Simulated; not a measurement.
# RhMn3NO3ZrCa, PBE +U: a self-consistent calculation at fixed positions

Program: an electronic-structure code (development build), plane waves with its own PAW datasets. The cell is a stack of two films. It was generated, and needn't be a real material.

## Input

Lengths are in Å, energies in eV and positions fractional. Keys for the starting density, mixing and convergence are left out.

```yaml
crystal:
  lattice:
    - [3.86739, 0.043754, 0.037047]
    - [0.043754, 4.00984, -0.023762]
    - [0.080145, -0.051404, 9.007829]
  atoms:
    - { symbol: Rh, position: [0.315846, 0.962225, 0.123814] }
    - { symbol: Mn, position: [0.339812, 0.486876, 0.332208] }
    - { symbol: Mn, position: [0.815557, 0.997276, 0.33352] }
    - { symbol: Mn, position: [0.895394, 0.49331, 0.110232] }
    - { symbol: "N", position: [0.83659, 0.459348, 0.32886] }
    - { symbol: O, position: [0.94395, 0.064245, 0.594852] }
    - { symbol: O, position: [0.447146, 0.535832, 0.580495] }
    - { symbol: O, position: [0.500575, 0.067604, 0.825015] }
    - { symbol: Zr, position: [0.450418, 0.078184, 0.589872] }
    - { symbol: Ca, position: [0.979159, 0.593001, 0.816221] }
kpoints:
  mp_grid: { grid: [5, 5, 2], shift: [0.5, 0.0, 0.5] }
magnetization:
  spin_polarized: true
scf:
  occupations: { method: fermi_dirac, width: 0.0103 }
hamiltonian:
  pseudopotentials: { kind: paw }
  xc: pbe
  hubbard:
    projectors: atomic
    sites:
      - { species: Mn, l: d, u_eff: 2.43 }
      - { species: Rh, l: d, u_eff: 3.03 }
basis:
  ecutwfc: 420
```

## Result

- Free energy: -26184.6913 eV per cell, -2618.4691 eV per atom (its zero depends on the PAW datasets)
- Energy extrapolated to zero smearing: -26184.6907 eV per cell
- Valence electrons: 107
- k-points at the start of the run: 25
- Spin: collinear
- Total spin moment of the cell: about 5.1 μB

Electrons near each atom are the smooth valence density's integral over a sphere (radii in Å: Rh 1.40, Mn 1.40, N 1.02, O 0.95, Zr 1.40, Ca 1.40). The spheres may overlap, only waves up to 11 Å⁻¹ are summed, and the values aren't ionic charges. The spin moments are the program's own, from other spheres that don't overlap.

| Atom | Electrons | Spin moment, μB |
|---|---|---|
| Rh 1 | 16.29 | 0.21 |
| Mn 2 | 14.84 | -3.19 |
| Mn 3 | 14.74 | 3.21 |
| Mn 4 | 14.38 | 3.60 |
| N 5 | 5.11 | 0.01 |
| O 6 | 5.86 | 0.03 |
| O 7 | 5.83 | -0.01 |
| O 8 | 5.55 | 0.03 |
| Zr 9 | 11.14 | 0.01 |
| Ca 10 | 8.36 | 0.05 |

Long-wave Fourier components of the smooth valence density, as its integral over the cell times exp(-iG·r), in electrons:

| h k l | d, Å | Re | Im |
|---|---|---|---|
| 0 0 1 | 9.006 | -6.80 | -23.9 |
| 0 0 2 | 4.503 | -12.1 | -8.42 |
| 0 1 0 | 4.009 | 2.50 | -2.13 |
| 1 0 0 | 3.866 | -1.02 | -1.66 |
| 0 1 -1 | 3.679 | -4.69 | 1.73 |
| 0 1 1 | 3.646 | -2.24 | 11.6 |
| 1 0 1 | 3.577 | 9.62 | -7.21 |
| 1 0 -1 | 3.529 | 9.04 | 1.97 |
| 0 1 -2 | 3.012 | 2.84 | 6.45 |
| 0 0 3 | 3.002 | 3.31 | -3.81 |
| 0 1 2 | 2.977 | 1.61 | -9.36 |
| 1 0 2 | 2.961 | -11.6 | -0.55 |
| 1 0 -2 | 2.907 | 5.88 | -3.72 |
| 1 1 0 | 2.814 | -7.30 | 3.86 |

This state isn't known to be the ground state.
